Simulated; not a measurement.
# CaTe, PBE: a self-consistent calculation at fixed positions

Program: an electronic-structure code (development build), plane waves with its own PAW datasets. The cell matches entry 1010881 of the Crystallography Open Database, at 1.020 times its volume per atom.

## Input

Lengths are in Å, energies in eV and positions fractional. Keys for the starting density, mixing and convergence are left out.

```yaml
crystal:
  lattice:
    - [0.0, 3.193374, 3.193374]
    - [3.193374, 0.0, 3.193374]
    - [3.193374, 3.193374, 0.0]
  atoms:
    - { symbol: Ca, position: [0.0, 0.0, 0.0] }
    - { symbol: Te, position: [0.5, 0.5, 0.5] }
kpoints:
  mp_grid: { grid: [5, 5, 5], shift: [0.0, 0.0, 0.0] }
magnetization:
  spin_polarized: false
scf:
  occupations: { method: fermi_dirac }
  lower_state_search: "off"
hamiltonian:
  pseudopotentials: { kind: paw }
  xc: pbe
basis:
  ecutwfc: 420
```

## Result

- Free energy: -8800.1246 eV per cell, -4400.0623 eV per atom (its zero depends on the PAW datasets)
- Energy extrapolated to zero smearing: -8800.1246 eV per cell
- Valence electrons: 26
- k-points at the start of the run: 10
- Spin: not polarised

Electrons near each atom are the smooth valence density's integral over a sphere (radii in Å: Ca 1.40, Te 1.40). The spheres may overlap, only waves up to 11 Å⁻¹ are summed, and the values aren't ionic charges.

| Atom | Electrons |
|---|---|
| Ca 1 | 8.38 |
| Te 2 | 14.23 |

Long-wave Fourier components of the smooth valence density, as its integral over the cell times exp(-iG·r), in electrons:

| h k l | d, Å | Re | Im |
|---|---|---|---|
| 0 0 1 | 3.687 | -4.61 | 0.00 |
| 0 1 0 | 3.687 | -4.61 | 0.00 |
| 1 0 0 | 3.687 | -4.61 | 0.00 |
| 1 1 1 | 3.687 | -4.61 | 0.00 |
| 0 1 1 | 3.193 | 15.8 | 0.00 |
| 1 0 1 | 3.193 | 15.8 | 0.00 |
| 1 1 0 | 3.193 | 15.8 | 0.00 |
| 0 1 -1 | 2.258 | 11.2 | 0.00 |
| 1 0 -1 | 2.258 | 11.2 | 0.00 |
| 1 1 2 | 2.258 | 11.2 | 0.00 |
| 1 2 1 | 2.258 | 11.2 | 0.00 |
| 1 -1 0 | 2.258 | 11.2 | 0.00 |
| 2 1 1 | 2.258 | 11.2 | 0.00 |
| 0 1 2 | 1.926 | -2.20 | 0.00 |

This state isn't known to be the ground state.
